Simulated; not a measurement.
# Pd2O8Cr4, PBE +U: a self-consistent calculation at fixed positions

Program: an electronic-structure code (development build), plane waves with its own PAW datasets. The cell is a known structure type with other elements put in, at an estimated volume. It was generated, and needn't be a real material.

## Input

Lengths are in Å, energies in eV and positions fractional. Keys for the starting density, mixing and convergence are left out.

```yaml
crystal:
  lattice:
    - [0.0, 5.79910842, 0.0]
    - [5.79910842, 0.0, 0.0]
    - [2.8995547, 2.8995547, -4.27885627]
  atoms:
    - { symbol: Pd, position: [0.0, 0.0, 0.0] }
    - { symbol: Pd, position: [0.75, 0.25, 0.5] }
    - { symbol: O, position: [0.631, 0.392, 0.216] }
    - { symbol: O, position: [0.142, 0.403, 0.716] }
    - { symbol: O, position: [0.153, 0.392, 0.216] }
    - { symbol: O, position: [0.142, 0.881, 0.716] }
    - { symbol: O, position: [0.119, 0.858, 0.284] }
    - { symbol: O, position: [0.608, 0.369, 0.784] }
    - { symbol: O, position: [0.597, 0.858, 0.284] }
    - { symbol: O, position: [0.608, 0.847, 0.784] }
    - { symbol: Cr, position: [0.875, 0.625, 0.75] }
    - { symbol: Cr, position: [0.375, 0.625, 0.25] }
    - { symbol: Cr, position: [0.375, 0.625, 0.75] }
    - { symbol: Cr, position: [0.375, 0.125, 0.25] }
kpoints:
  mp_grid: { grid: [4, 4, 4], shift: [0.0, 0.0, 0.0] }
magnetization:
  spin_polarized: true
scf:
  occupations: { method: fermi_dirac, width: 0.0376 }
hamiltonian:
  pseudopotentials: { kind: paw }
  xc: pbe
  hubbard:
    projectors: all-electron-ortho-atomic
    sites:
      - { species: Cr, l: d, u_eff: 1.27 }
      - { species: Pd, l: d, u_eff: 0.99 }
basis:
  ecutwfc: 420
```

## Result

- Free energy: -31989.2368 eV per cell, -2284.9455 eV per atom (its zero depends on the PAW datasets)
- Energy extrapolated to zero smearing: -31989.2269 eV per cell
- Valence electrons: 140
- k-points at the start of the run: 36 (the crystal's symmetry wasn't imposed)
- Spin: collinear
- Total spin moment of the cell: about 8.0 μB

Electrons near each atom are the smooth valence density's integral over a sphere (radii in Å: Pd 1.40, O 0.95, Cr 1.40). The spheres may overlap, only waves up to 11 Å⁻¹ are summed, and the values aren't ionic charges. The spin moments are the program's own, from other spheres that don't overlap.

| Atom | Electrons | Spin moment, μB |
|---|---|---|
| Pd 1 | 17.89 | -0.87 |
| Pd 2 | 17.89 | -0.87 |
| O 3 | 5.78 | -0.13 |
| O 4 | 5.78 | -0.13 |
| O 5 | 5.78 | -0.13 |
| O 6 | 5.78 | -0.13 |
| O 7 | 5.78 | -0.13 |
| O 8 | 5.78 | -0.13 |
| O 9 | 5.78 | -0.13 |
| O 10 | 5.78 | -0.13 |
| Cr 11 | 14.05 | 2.33 |
| Cr 12 | 14.05 | 2.33 |
| Cr 13 | 14.05 | 2.33 |
| Cr 14 | 14.05 | 2.33 |

Long-wave Fourier components of the smooth valence density, as its integral over the cell times exp(-iG·r), in electrons:

| h k l | d, Å | Re | Im |
|---|---|---|---|
| 0 1 1 | 4.801 | -4.18 | -4.18 |
| 1 0 1 | 4.801 | -4.18 | 4.18 |
| 0 1 0 | 4.801 | -4.18 | 4.18 |
| 1 0 0 | 4.801 | -4.18 | -4.18 |
| 1 1 2 | 2.961 | 23.5 | 0.00 |
| 1 -1 1 | 2.961 | 23.5 | 0.00 |
| 1 -1 -1 | 2.961 | 23.5 | 0.00 |
| 1 1 0 | 2.961 | 23.5 | 0.00 |
| 0 2 1 | 2.900 | 22.7 | 0.00 |
| 2 0 1 | 2.900 | 22.7 | 0.00 |
| 0 1 2 | 2.560 | 19.1 | -19.1 |
| 1 0 2 | 2.560 | 19.1 | 19.1 |
| 0 1 -1 | 2.560 | 19.1 | 19.1 |
| 1 0 -1 | 2.560 | 19.1 | -19.1 |

This state isn't known to be the ground state.
